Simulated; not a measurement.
# S6Tl3Sn2, PBE: a self-consistent calculation at fixed positions

Program: an electronic-structure code (development build), plane waves with its own PAW datasets. The cell is a crystal's, with a point defect. It was generated, and needn't be a real material.

## Input

Lengths are in Å, energies in eV and positions fractional. Keys for the starting density, mixing and convergence are left out.

```yaml
crystal:
  lattice:
    - [-0.023371, 3.863039, -0.00203]
    - [11.398432, -2.001733, 0.111716]
    - [0.443321, 0.000729, -7.323981]
  atoms:
    - { symbol: S, position: [0.112224, 0.16083, 0.95098] }
    - { symbol: S, position: [0.970885, 0.819937, 0.011112] }
    - { symbol: Tl, position: [0.498573, 0.998721, 0.750805] }
    - { symbol: Tl, position: [0.441065, 0.969801, 0.244853] }
    - { symbol: Tl, position: [0.32173, 0.677528, 0.789346] }
    - { symbol: Sn, position: [0.104068, 0.301043, 0.678226] }
    - { symbol: Sn, position: [0.872178, 0.697408, 0.283756] }
    - { symbol: S, position: [0.132605, 0.190294, 0.502075] }
    - { symbol: S, position: [0.912298, 0.807767, 0.538559] }
    - { symbol: S, position: [0.78301, 0.448166, 0.708703] }
    - { symbol: S, position: [0.281947, 0.573313, 0.261259] }
kpoints:
  mp_grid: { grid: [5, 2, 3], shift: [0.5, 0.5, 0.5] }
magnetization:
  spin_polarized: true
scf:
  occupations: { method: methfessel_paxton, width: 0.1933 }
hamiltonian:
  pseudopotentials: { kind: paw }
  xc: pbe
total_charge: 1
basis:
  ecutwfc: 420
```

## Result

- Free energy: -51797.1572 eV per cell, -4708.8325 eV per atom (its zero depends on the PAW datasets)
- Energy extrapolated to zero smearing: -51797.1600 eV per cell
- Valence electrons: 102
- k-points at the start of the run: 15
- Spin: collinear
- Total spin moment of the cell: about 1.1 μB

Electrons near each atom are the smooth valence density's integral over a sphere (radii in Å: S 1.32, Tl 1.40, Sn 1.40). The spheres may overlap, only waves up to 11 Å⁻¹ are summed, and the values aren't ionic charges. The spin moments are the program's own, from other spheres that don't overlap.

| Atom | Electrons | Spin moment, μB |
|---|---|---|
| S 1 | 5.03 | 0.51 |
| S 2 | 5.26 | 0.01 |
| Tl 3 | 11.12 | 0.04 |
| Tl 4 | 11.12 | 0.00 |
| Tl 5 | 11.09 | 0.00 |
| Sn 6 | 12.90 | 0.00 |
| Sn 7 | 12.46 | 0.00 |
| S 8 | 5.82 | 0.08 |
| S 9 | 5.27 | 0.03 |
| S 10 | 5.23 | 0.01 |
| S 11 | 5.29 | 0.01 |

Long-wave Fourier components of the smooth valence density, as its integral over the cell times exp(-iG·r), in electrons:

| h k l | d, Å | Re | Im |
|---|---|---|---|
| 0 1 0 | 11.372 | 9.45 | 14.4 |
| 0 0 1 | 7.328 | -6.60 | 12.4 |
| 0 1 1 | 6.307 | 22.2 | 2.85 |
| 0 1 -1 | 6.022 | -13.5 | 8.75 |
| 0 2 0 | 5.686 | -10.1 | -5.95 |
| 0 2 1 | 4.607 | -1.31 | -8.54 |
| 0 2 -1 | 4.386 | 11.1 | 1.13 |
| 1 -1 0 | 3.816 | -5.77 | 3.36 |
| 1 0 0 | 3.801 | 5.88 | -12.2 |
| 0 3 0 | 3.791 | 23.6 | 2.36 |
| 0 0 2 | 3.664 | -31.4 | -1.51 |
| 0 1 2 | 3.540 | -8.63 | -10.3 |
| 1 -2 0 | 3.459 | -22.9 | 0.75 |
| 0 3 1 | 3.439 | -0.14 | 3.08 |

This state isn't known to be the ground state.
